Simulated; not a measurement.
# Be3F6, a composed functional: a self-consistent calculation at fixed positions

Program: an electronic-structure code (development build), plane waves with its own PAW datasets. The cell is disordered. It was generated, and needn't be a real material.

## Input

Lengths are in Å, energies in eV and positions fractional. Keys for the starting density, mixing and convergence are left out.

```yaml
crystal:
  lattice:
    - [4.874786, -0.104075, 0.186151]
    - [-0.10636, 4.778902, 0.118841]
    - [-0.947802, 0.259488, 5.473397]
  atoms:
    - { symbol: Be, position: [0.629204, 0.410732, 0.016304] }
    - { symbol: Be, position: [0.459388, 0.881344, 0.212088] }
    - { symbol: Be, position: [0.981298, 0.784833, 0.472889] }
    - { symbol: F, position: [0.030326, 0.115924, 0.093941] }
    - { symbol: F, position: [0.405129, 0.064749, 0.615193] }
    - { symbol: F, position: [0.130595, 0.540727, 0.949453] }
    - { symbol: F, position: [0.276483, 0.411861, 0.361565] }
    - { symbol: F, position: [0.756341, 0.885391, 0.836944] }
    - { symbol: F, position: [0.861506, 0.3058, 0.658837] }
kpoints:
  mp_grid: { grid: [4, 4, 4], shift: [0.0, 0.5, 0.5] }
magnetization:
  spin_polarized: false
scf:
  occupations: { method: fermi_dirac }
  lower_state_search: "off"
hamiltonian:
  pseudopotentials: { kind: paw }
  xc: { exchange: r2scan, correlation: pbe }
basis:
  ecutwfc: 500
```

## Result

- Free energy: -5121.9891 eV per cell, -569.1099 eV per atom (its zero depends on the PAW datasets)
- Energy extrapolated to zero smearing: -5121.8668 eV per cell
- Valence electrons: 48
- k-points at the start of the run: 32
- Spin: not polarised

Electrons near each atom are the smooth valence density's integral over a sphere (radii in Å: Be 1.31, F 0.96). The spheres may overlap, only waves up to 11 Å⁻¹ are summed, and the values aren't ionic charges.

| Atom | Electrons |
|---|---|
| Be 1 | 0.62 |
| Be 2 | 0.82 |
| Be 3 | 0.64 |
| F 4 | 6.56 |
| F 5 | 6.53 |
| F 6 | 6.57 |
| F 7 | 6.55 |
| F 8 | 6.54 |
| F 9 | 6.56 |

Long-wave Fourier components of the smooth valence density, as its integral over the cell times exp(-iG·r), in electrons:

| h k l | d, Å | Re | Im |
|---|---|---|---|
| 0 0 1 | 5.497 | 2.57 | 7.67 |
| 1 0 0 | 4.833 | 8.22 | -4.07 |
| 0 1 0 | 4.766 | 1.66 | -9.42 |
| 1 0 -1 | 3.891 | 21.2 | 2.66 |
| 0 1 1 | 3.732 | -1.24 | 11.7 |
| 0 1 -1 | 3.482 | 2.28 | 1.66 |
| 1 -1 0 | 3.451 | -0.70 | 11.6 |
| 1 0 1 | 3.415 | 0.15 | 1.20 |
| 1 1 0 | 3.339 | -7.74 | 4.05 |
| 1 -1 -1 | 3.133 | 2.10 | 17.2 |
| 1 1 -1 | 2.908 | 1.50 | 8.13 |
| 1 1 1 | 2.803 | 3.33 | -1.98 |
| 1 -1 1 | 2.750 | 5.90 | -2.71 |
| 0 0 2 | 2.749 | 1.39 | -1.94 |

This state isn't known to be the ground state.
